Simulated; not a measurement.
# Co2Pb2S2, HSE06: a self-consistent calculation at fixed positions

Program: an electronic-structure code (development build), plane waves with its own PAW datasets. The cell is a known structure type with other elements put in, at an estimated volume. It was generated, and needn't be a real material.

## Input

Lengths are in Å, energies in eV and positions fractional. Keys for the starting density, mixing and convergence are left out.

```yaml
crystal:
  lattice:
    - [4.931857, 0.0, 0.0]
    - [0.0, 5.927539, 0.0]
    - [-0.012602, 0.0, 3.609196]
  atoms:
    - { symbol: Co, position: [0.24824, 0.0, 0.2448] }
    - { symbol: Co, position: [0.75176, 0.5, 0.7552] }
    - { symbol: Pb, position: [0.04766, 0.37149, 0.25547] }
    - { symbol: Pb, position: [0.95234, 0.87149, 0.74453] }
    - { symbol: S, position: [0.44104, 0.62236, 0.24239] }
    - { symbol: S, position: [0.55896, 0.12236, 0.75761] }
kpoints:
  mp_grid: { grid: [3, 2, 3], shift: [0, 0, 0] }
magnetization:
  spin_polarized: false
scf:
  occupations: { method: gaussian, width: 0.2502 }
hamiltonian:
  pseudopotentials: { kind: paw }
  xc: hse06
basis:
  ecutwfc: 420
```

## Result

The hybrid ran on the mesh above. Its free energy and density were then corrected to a 4×3×5 mesh, by adding the change that a PBE run showed between the two meshes.

- Free energy: -35871.3584 eV per cell, -5978.5597 eV per atom (its zero depends on the PAW datasets)
- Valence electrons: 74
- k-points at the start of the run: 10
- Spin: not polarised

Electrons near each atom are the smooth valence density's integral over a sphere (radii in Å: Co 1.39, Pb 1.40, S 1.32). The spheres may overlap, only waves up to 11 Å⁻¹ are summed, and the values aren't ionic charges.

| Atom | Electrons |
|---|---|
| Co 1 | 17.04 |
| Co 2 | 17.04 |
| Pb 3 | 12.34 |
| Pb 4 | 12.34 |
| S 5 | 5.38 |
| S 6 | 5.38 |

Long-wave Fourier components of the smooth valence density, as its integral over the cell times exp(-iG·r), in electrons:

| h k l | d, Å | Re | Im |
|---|---|---|---|
| 1 0 0 | 4.932 | 12.7 | 0.00 |
| 1 1 0 | 3.791 | -2.17 | -22.4 |
| 1 -1 0 | 3.791 | 2.17 | -22.4 |
| 0 0 1 | 3.609 | 0.61 | 0.00 |
| 0 1 1 | 3.083 | -7.39 | -11.1 |
| 0 1 -1 | 3.083 | 7.39 | 11.1 |
| 0 2 0 | 2.964 | 24.6 | 9.59 |
| 1 0 -1 | 2.917 | 30.3 | 0.00 |
| 1 0 1 | 2.908 | -31.6 | 0.00 |
| 1 1 -1 | 2.618 | 11.5 | -6.25 |
| 1 -1 -1 | 2.618 | -11.5 | -6.25 |
| 1 1 1 | 2.611 | -11.2 | 4.63 |
| 1 -1 1 | 2.611 | 11.2 | 4.63 |
| 1 2 0 | 2.540 | -0.31 | 15.1 |

This state isn't known to be the ground state.
